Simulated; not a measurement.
# Cs2Cl2F8, PBE with spin-orbit coupling: a self-consistent calculation at fixed positions

Program: an electronic-structure code (development build), plane waves with its own PAW datasets. The cell is a known structure type with other elements put in, at an estimated volume. It was generated, and needn't be a real material.

## Input

Lengths are in Å, energies in eV and positions fractional. Keys for the starting density, mixing and convergence are left out.

```yaml
crystal:
  lattice:
    - [0.0, 6.739694, 0.0]
    - [5.467501, 0.0, 0.0]
    - [2.733751, 3.369847, -6.08409]
  atoms:
    - { symbol: Cs, position: [0.21714, 0.21714, 0.56572] }
    - { symbol: Cs, position: [0.78286, 0.78286, 0.43428] }
    - { symbol: Cl, position: [0.5, 0.0, 0.0] }
    - { symbol: Cl, position: [0.0, 0.5, 0.0] }
    - { symbol: F, position: [0.34482, 0.84482, 0.31036] }
    - { symbol: F, position: [0.65518, 0.15518, 0.68964] }
    - { symbol: F, position: [0.30439, 0.611, 0.778] }
    - { symbol: F, position: [0.91761, 0.611, 0.778] }
    - { symbol: F, position: [0.69561, 0.389, 0.222] }
    - { symbol: F, position: [0.08239, 0.389, 0.222] }
    - { symbol: F, position: [0.7777, 0.0, 0.0] }
    - { symbol: F, position: [0.2223, 0.0, 0.0] }
kpoints:
  mp_grid: { grid: [3, 4, 3], shift: [0.0, 0.5, 0.0] }
magnetization:
  noncollinear: true
  spin_orbit: true
scf:
  occupations: { method: fermi_dirac }
hamiltonian:
  pseudopotentials: { kind: paw_fr }
  xc: pbe
basis:
  ecutwfc: 420
```

## Result

- Free energy: -19971.0745 eV per cell, -1664.2562 eV per atom (its zero depends on the PAW datasets)
- Energy extrapolated to zero smearing: -19971.0745 eV per cell
- Valence electrons: 88
- k-points at the start of the run: 12
- Spin: spinor wavefunctions, with every site's spin moment under 0.01 μB

Electrons near each atom are the smooth valence density's integral over a sphere (radii in Å: Cs 1.40, Cl 1.28, F 0.96). The spheres may overlap, only waves up to 11 Å⁻¹ are summed, and the values aren't ionic charges.

| Atom | Electrons |
|---|---|
| Cs 1 | 6.69 |
| Cs 2 | 6.69 |
| Cl 3 | 6.28 |
| Cl 4 | 6.30 |
| F 5 | 6.61 |
| F 6 | 6.61 |
| F 7 | 6.62 |
| F 8 | 6.62 |
| F 9 | 6.62 |
| F 10 | 6.62 |
| F 11 | 6.62 |
| F 12 | 6.62 |

Long-wave Fourier components of the smooth valence density, as its integral over the cell times exp(-iG·r), in electrons:

| h k l | d, Å | Re | Im |
|---|---|---|---|
| 0 0 1 | 6.084 | 12.2 | 0.00 |
| 1 0 0 | 5.896 | 4.57 | 0.00 |
| 1 0 1 | 5.896 | 4.57 | 0.00 |
| 0 1 0 | 4.987 | 2.72 | 0.00 |
| 0 1 1 | 4.987 | 2.72 | 0.00 |
| 1 1 1 | 4.246 | -18.0 | 0.00 |
| 1 -1 0 | 4.246 | -18.0 | 0.00 |
| 1 1 2 | 3.482 | -9.76 | 0.00 |
| 1 1 0 | 3.482 | -9.76 | 0.00 |
| 1 -1 1 | 3.482 | -9.76 | 0.00 |
| 1 -1 -1 | 3.482 | -9.76 | 0.00 |
| 1 0 2 | 3.475 | 4.78 | 0.00 |
| 1 0 -1 | 3.475 | 4.78 | 0.00 |
| 2 0 1 | 3.370 | -1.90 | 0.00 |

This state isn't known to be the ground state.
